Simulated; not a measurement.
# Nb2Rh2, PBE: a self-consistent calculation at fixed positions

Program: an electronic-structure code (development build), plane waves with its own PAW datasets. The cell matches entry 1522782 of the Crystallography Open Database, at 0.974 times its volume per atom.

## Input

Lengths are in Å, energies in eV and positions fractional. Keys for the starting density, mixing and convergence are left out.

```yaml
crystal:
  lattice:
    - [4.469992, 0.0, 0.0]
    - [0.0, 2.788046, 0.0]
    - [0.0, 0.0, 4.765348]
  atoms:
    - { symbol: Nb, position: [0.25, 0.0, 0.182] }
    - { symbol: Nb, position: [0.75, 0.0, 0.818] }
    - { symbol: Rh, position: [0.25, 0.5, 0.672] }
    - { symbol: Rh, position: [0.75, 0.5, 0.328] }
kpoints:
  mp_grid: { grid: [4, 6, 4], shift: [0.0, 0.0, 0.0] }
magnetization:
  spin_polarized: false
scf:
  occupations: { method: fermi_dirac }
  lower_state_search: "off"
hamiltonian:
  pseudopotentials: { kind: paw }
  xc: pbe
basis:
  ecutwfc: 420
```

## Result

- Free energy: -21911.7090 eV per cell, -5477.9272 eV per atom (its zero depends on the PAW datasets)
- Energy extrapolated to zero smearing: -21911.6315 eV per cell
- Valence electrons: 60
- k-points at the start of the run: 36
- Spin: not polarised

Electrons near each atom are the smooth valence density's integral over a sphere (radii in Å: Nb 1.40, Rh 1.40). The spheres may overlap, only waves up to 11 Å⁻¹ are summed, and the values aren't ionic charges.

| Atom | Electrons |
|---|---|
| Nb 1 | 11.64 |
| Nb 2 | 11.64 |
| Rh 3 | 16.61 |
| Rh 4 | 16.61 |

Long-wave Fourier components of the smooth valence density, as its integral over the cell times exp(-iG·r), in electrons:

| h k l | d, Å | Re | Im |
|---|---|---|---|
| 0 0 1 | 4.765 | -5.01 | 0.00 |
| 1 0 1 | 3.260 | 6.66 | 0.00 |
| 1 0 -1 | 3.260 | -6.66 | 0.00 |
| 0 1 0 | 2.788 | -7.66 | 0.00 |
| 0 1 1 | 2.406 | 12.2 | 0.00 |
| 0 1 -1 | 2.406 | 12.2 | 0.00 |
| 0 0 2 | 2.383 | -16.1 | 0.00 |
| 2 0 0 | 2.235 | -24.6 | 0.00 |
| 1 1 1 | 2.119 | -20.2 | 0.00 |
| 1 1 -1 | 2.119 | 20.2 | 0.00 |
| 1 -1 1 | 2.119 | -20.2 | 0.00 |
| 1 -1 -1 | 2.119 | 20.2 | 0.00 |
| 1 0 2 | 2.103 | -18.0 | 0.00 |
| 1 0 -2 | 2.103 | 18.0 | 0.00 |

This state isn't known to be the ground state.
